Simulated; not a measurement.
# FZn4As3, r2SCAN: a self-consistent calculation at fixed positions

Program: an electronic-structure code (development build), plane waves with its own PAW datasets. The cell is a known structure type with other elements put in, then strained and with its atoms displaced. It was generated, and needn't be a real material.

## Input

Lengths are in Å, energies in eV and positions fractional. Keys for the starting density, mixing and convergence are left out.

```yaml
crystal:
  lattice:
    - [3.737519, 0.001579, -0.051932]
    - [0.001579, 3.860122, -0.031272]
    - [-0.128914, -0.077629, 9.731974]
  atoms:
    - { symbol: F, position: [0.107029, 0.008926, 0.538497] }
    - { symbol: Zn, position: [0.950358, 0.616871, 0.160903] }
    - { symbol: Zn, position: [0.461608, 0.941105, 0.152101] }
    - { symbol: Zn, position: [0.057627, 0.443862, 0.855831] }
    - { symbol: Zn, position: [0.584833, 0.990302, 0.84174] }
    - { symbol: As, position: [0.429536, 0.530237, 0.310203] }
    - { symbol: As, position: [0.451521, 0.464931, 0.710827] }
    - { symbol: As, position: [0.998838, 0.971963, 0.012301] }
kpoints:
  mp_grid: { grid: [5, 5, 2], shift: [0.5, 0.5, 0.0] }
magnetization:
  spin_polarized: false
scf:
  occupations: { method: fermi_dirac }
  lower_state_search: "off"
hamiltonian:
  pseudopotentials: { kind: paw }
  xc: r2scan
basis:
  ecutwfc: 500
```

## Result

- Free energy: -28700.1047 eV per cell, -3587.5131 eV per atom (its zero depends on the PAW datasets)
- Energy extrapolated to zero smearing: -28700.0517 eV per cell
- Valence electrons: 100
- k-points at the start of the run: 26
- Spin: not polarised

Electrons near each atom are the smooth valence density's integral over a sphere (radii in Å: F 0.96, Zn 1.40, As 1.40). The spheres may overlap, only waves up to 11 Å⁻¹ are summed, and the values aren't ionic charges.

| Atom | Electrons |
|---|---|
| F 1 | 6.56 |
| Zn 2 | 12.28 |
| Zn 3 | 12.15 |
| Zn 4 | 11.96 |
| Zn 5 | 11.81 |
| As 6 | 14.09 |
| As 7 | 14.28 |
| As 8 | 15.01 |

Long-wave Fourier components of the smooth valence density, as its integral over the cell times exp(-iG·r), in electrons:

| h k l | d, Å | Re | Im |
|---|---|---|---|
| 0 0 1 | 9.728 | 24.7 | 0.70 |
| 0 0 2 | 4.864 | -16.4 | -1.87 |
| 0 1 0 | 3.860 | -2.63 | 8.44 |
| 1 0 0 | 3.736 | -4.45 | -9.86 |
| 0 1 -1 | 3.608 | -1.81 | 5.80 |
| 0 1 1 | 3.568 | 27.2 | 5.54 |
| 1 0 -1 | 3.520 | 14.2 | 7.58 |
| 1 0 1 | 3.457 | 12.0 | 6.18 |
| 0 0 3 | 3.243 | -11.5 | -0.28 |
| 0 1 -2 | 3.047 | 21.2 | 7.14 |
| 1 0 -2 | 3.003 | 29.9 | 5.20 |
| 0 1 2 | 3.000 | 37.5 | -9.03 |
| 1 0 2 | 2.925 | 28.1 | -2.33 |
| 1 1 0 | 2.685 | 1.52 | 7.65 |

This state isn't known to be the ground state.
